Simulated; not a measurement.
# SeRb2Cl6, revPBE0: a self-consistent calculation at fixed positions

Program: an electronic-structure code (development build), plane waves with its own PAW datasets. The cell is strained, with displaced atoms. It was generated, and needn't be a real material.

## Input

Lengths are in Å, energies in eV and positions fractional. Keys for the starting density, mixing and convergence are left out.

```yaml
crystal:
  lattice:
    - [-0.151384, 5.188727, 5.053272]
    - [4.884609, 0.046424, 4.855465]
    - [5.015119, 5.121429, -0.084086]
  atoms:
    - { symbol: Se, position: [0.940975, 0.057036, 0.98391] }
    - { symbol: Rb, position: [0.283048, 0.264035, 0.218078] }
    - { symbol: Rb, position: [0.727529, 0.72973, 0.792458] }
    - { symbol: Cl, position: [0.763532, 0.245653, 0.206185] }
    - { symbol: Cl, position: [0.226437, 0.780907, 0.254143] }
    - { symbol: Cl, position: [0.223239, 0.787384, 0.725847] }
    - { symbol: Cl, position: [0.762767, 0.268254, 0.753072] }
    - { symbol: Cl, position: [0.26737, 0.198787, 0.764053] }
    - { symbol: Cl, position: [0.72231, 0.814409, 0.262823] }
kpoints:
  mp_grid: { grid: [2, 2, 2], shift: [0, 0, 0] }
magnetization:
  spin_polarized: false
scf:
  occupations: { method: fermi_dirac }
hamiltonian:
  pseudopotentials: { kind: paw }
  xc: revpbe0
basis:
  ecutwfc: 420
```

## Result

The hybrid ran on the mesh above. Its free energy and density were then corrected to a 3×3×3 mesh, by adding the change that a revPBE run showed between the two meshes.

- Free energy: -18522.4816 eV per cell, -2058.0535 eV per atom (its zero depends on the PAW datasets)
- Valence electrons: 76
- k-points at the start of the run: 8
- Spin: not polarised

Electrons near each atom are the smooth valence density's integral over a sphere (radii in Å: Se 1.40, Rb 1.40, Cl 1.28). The spheres may overlap, only waves up to 11 Å⁻¹ are summed, and the values aren't ionic charges.

| Atom | Electrons |
|---|---|
| Se 1 | 15.21 |
| Rb 2 | 7.45 |
| Rb 3 | 7.46 |
| Cl 4 | 6.38 |
| Cl 5 | 6.20 |
| Cl 6 | 6.21 |
| Cl 7 | 6.33 |
| Cl 8 | 6.21 |
| Cl 9 | 6.24 |

Long-wave Fourier components of the smooth valence density, as the integral over the cell of the density times exp(-iG·r), in electrons:

| h k l | d, Å | Re | Im |
|---|---|---|---|
| 1 0 0 | 5.993 | 11.8 | 4.54 |
| 0 0 1 | 5.889 | 17.8 | 1.44 |
| 1 1 1 | 5.754 | 18.5 | 1.17 |
| 0 1 0 | 5.684 | 17.6 | -4.77 |
| 1 0 1 | 5.131 | 9.62 | 9.15 |
| 0 1 1 | 5.020 | 10.4 | -7.67 |
| 1 1 0 | 4.990 | 12.0 | -1.53 |
| 1 0 -1 | 3.642 | 12.2 | 4.12 |
| 2 1 1 | 3.618 | 11.5 | 7.85 |
| 1 -1 0 | 3.594 | 9.65 | 4.91 |
| 1 1 2 | 3.582 | 13.0 | -1.43 |
| 0 1 -1 | 3.538 | 11.4 | -6.52 |
| 1 2 1 | 3.443 | 13.6 | -4.88 |
| 2 0 1 | 3.119 | 5.79 | 8.31 |

This state isn't known to be the ground state.
